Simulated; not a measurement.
# Ti4Cd4, PBE with spin-orbit coupling: a self-consistent calculation at fixed positions

Program: an electronic-structure code (development build), plane waves with its own PAW datasets. The cell is strained, with displaced atoms. It was generated, and needn't be a real material.

## Input

Lengths are in Å, energies in eV and positions fractional. Keys for the starting density, mixing and convergence are left out.

```yaml
crystal:
  lattice:
    - [6.042644, -0.03714, 0.11158]
    - [-0.01857, 2.777298, 0.000242]
    - [3.193342, -0.017825, 8.777805]
  atoms:
    - { symbol: Ti, position: [0.185619, 0.444125, 0.623271], spin: 1, spin_axis: [0.34188, -0.00191, 0.93974] }
    - { symbol: Ti, position: [0.68514, 0.477032, 0.604503], spin: 1, spin_axis: [0.34188, -0.00191, 0.93974] }
    - { symbol: Ti, position: [0.041869, 0.015773, 0.39808], spin: 1, spin_axis: [0.34188, -0.00191, 0.93974] }
    - { symbol: Ti, position: [0.556712, 0.94038, 0.386754], spin: 1, spin_axis: [0.34188, -0.00191, 0.93974] }
    - { symbol: Cd, position: [0.458637, 0.548352, 0.109173] }
    - { symbol: Cd, position: [0.938093, 0.54952, 0.134507] }
    - { symbol: Cd, position: [0.347551, 0.999167, 0.882915] }
    - { symbol: Cd, position: [0.839172, 0.045205, 0.86978] }
kpoints:
  mp_grid: { grid: [3, 6, 2], shift: [0.5, 0.5, 0.5] }
magnetization:
  noncollinear: true
  spin_orbit: true
scf:
  occupations: { method: gaussian, width: 0.2703 }
hamiltonian:
  pseudopotentials: { kind: paw_fr }
  xc: pbe
basis:
  ecutwfc: 420
```

## Result

- Free energy: -43027.1220 eV per cell, -5378.3902 eV per atom (its zero depends on the PAW datasets)
- Energy extrapolated to zero smearing: -43027.0190 eV per cell
- Valence electrons: 128
- k-points at the start of the run: 36
- Spin: spinor wavefunctions, with every site's spin moment under 0.01 μB

Electrons near each atom are the smooth valence density's integral over a sphere (radii in Å: Ti 1.40, Cd 1.40). The spheres may overlap, only waves up to 11 Å⁻¹ are summed, and the values aren't ionic charges.

| Atom | Electrons |
|---|---|
| Ti 1 | 10.89 |
| Ti 2 | 10.96 |
| Ti 3 | 10.91 |
| Ti 4 | 10.90 |
| Cd 5 | 18.94 |
| Cd 6 | 18.92 |
| Cd 7 | 18.95 |
| Cd 8 | 18.96 |

Long-wave Fourier components of the smooth valence density, as its integral over the cell times exp(-iG·r), in electrons:

| h k l | d, Å | Re | Im |
|---|---|---|---|
| 0 0 1 | 8.717 | 19.8 | 1.04 |
| 1 0 1 | 5.775 | -1.31 | -1.53 |
| 1 0 0 | 5.640 | -1.24 | 3.57 |
| 0 0 2 | 4.359 | 8.60 | 0.13 |
| 1 0 2 | 4.270 | -5.61 | -2.33 |
| 1 0 -1 | 4.110 | -5.66 | -0.13 |
| 1 0 3 | 3.071 | -4.98 | -4.92 |
| 2 0 1 | 3.019 | 1.96 | 7.85 |
| 1 0 -2 | 2.971 | -5.25 | -1.44 |
| 0 0 3 | 2.906 | -21.5 | -1.13 |
| 2 0 2 | 2.887 | -8.41 | -12.4 |
| 2 0 0 | 2.820 | 12.1 | 21.3 |
| 0 1 0 | 2.777 | 0.66 | 2.71 |
| 0 1 1 | 2.647 | 10.9 | 21.1 |

This state isn't known to be the ground state.
